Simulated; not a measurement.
# Na2O2Cu, HSE06: a self-consistent calculation at fixed positions

Program: an electronic-structure code (development build), plane waves with its own PAW datasets. The cell is a known structure type with other elements put in, at an estimated volume. It was generated, and needn't be a real material.

## Input

Lengths are in Å, energies in eV and positions fractional. Keys for the starting density, mixing and convergence are left out.

```yaml
crystal:
  lattice:
    - [0.0, 3.14170106, 0.0]
    - [4.01735114, 0.0, 0.0]
    - [2.00867507, 1.57085053, -5.15634922]
  atoms:
    - { symbol: Na, position: [0.7187, 0.7187, 0.5626] }
    - { symbol: Na, position: [0.2813, 0.2813, 0.4374] }
    - { symbol: O, position: [0.6427, 0.1427, 0.7146] }
    - { symbol: O, position: [0.3573, 0.8573, 0.2854] }
    - { symbol: Cu, position: [0.0, 0.0, 0.0], spin: 1.0 }
kpoints:
  mp_grid: { grid: [6, 5, 4], shift: [0, 0, 0] }
magnetization:
  spin_polarized: true
scf:
  occupations: { method: cold, width: 0.2654 }
hamiltonian:
  pseudopotentials: { kind: paw }
  xc: hse06
basis:
  ecutwfc: 420
```

## Result

- Free energy: -10731.0086 eV per cell, -2146.2017 eV per atom (its zero depends on the PAW datasets)
- Energy extrapolated to zero smearing: -10731.0086 eV per cell
- Valence electrons: 49
- k-points at the start of the run: 62
- Spin: collinear
- Total spin moment of the cell: about 1.0 μB

Electrons near each atom are the smooth valence density's integral over a sphere (radii in Å: Na 1.40, O 0.95, Cu 1.40). The spheres may overlap, only waves up to 11 Å⁻¹ are summed, and the values aren't ionic charges. The spin moments are the program's own, from other spheres that don't overlap.

| Atom | Electrons | Spin moment, μB |
|---|---|---|
| Na 1 | 8.85 | 0.00 |
| Na 2 | 8.85 | 0.00 |
| O 3 | 5.67 | 0.19 |
| O 4 | 5.67 | 0.19 |
| Cu 5 | 18.20 | 0.67 |

Long-wave Fourier components of the smooth valence density, as its integral over the cell times exp(-iG·r), in electrons:

| h k l | d, Å | Re | Im |
|---|---|---|---|
| 0 0 1 | 5.156 | -0.10 | 0.00 |
| 0 1 0 | 3.743 | 19.4 | 0.00 |
| 0 1 1 | 3.743 | 19.4 | 0.00 |
| 1 0 0 | 3.005 | 6.02 | 0.00 |
| 1 0 1 | 3.005 | 6.02 | 0.00 |
| 0 1 2 | 2.612 | 13.1 | 0.00 |
| 0 1 -1 | 2.612 | 13.1 | 0.00 |
| 0 0 2 | 2.578 | 14.9 | 0.00 |
| 1 1 1 | 2.475 | 17.6 | 0.00 |
| 1 -1 0 | 2.475 | 17.6 | 0.00 |
| 1 0 2 | 2.319 | 25.9 | 0.00 |
| 1 0 -1 | 2.319 | 25.9 | 0.00 |
| 1 1 0 | 2.231 | 3.26 | 0.00 |
| 1 -1 1 | 2.231 | 3.26 | 0.00 |

This state isn't known to be the ground state.
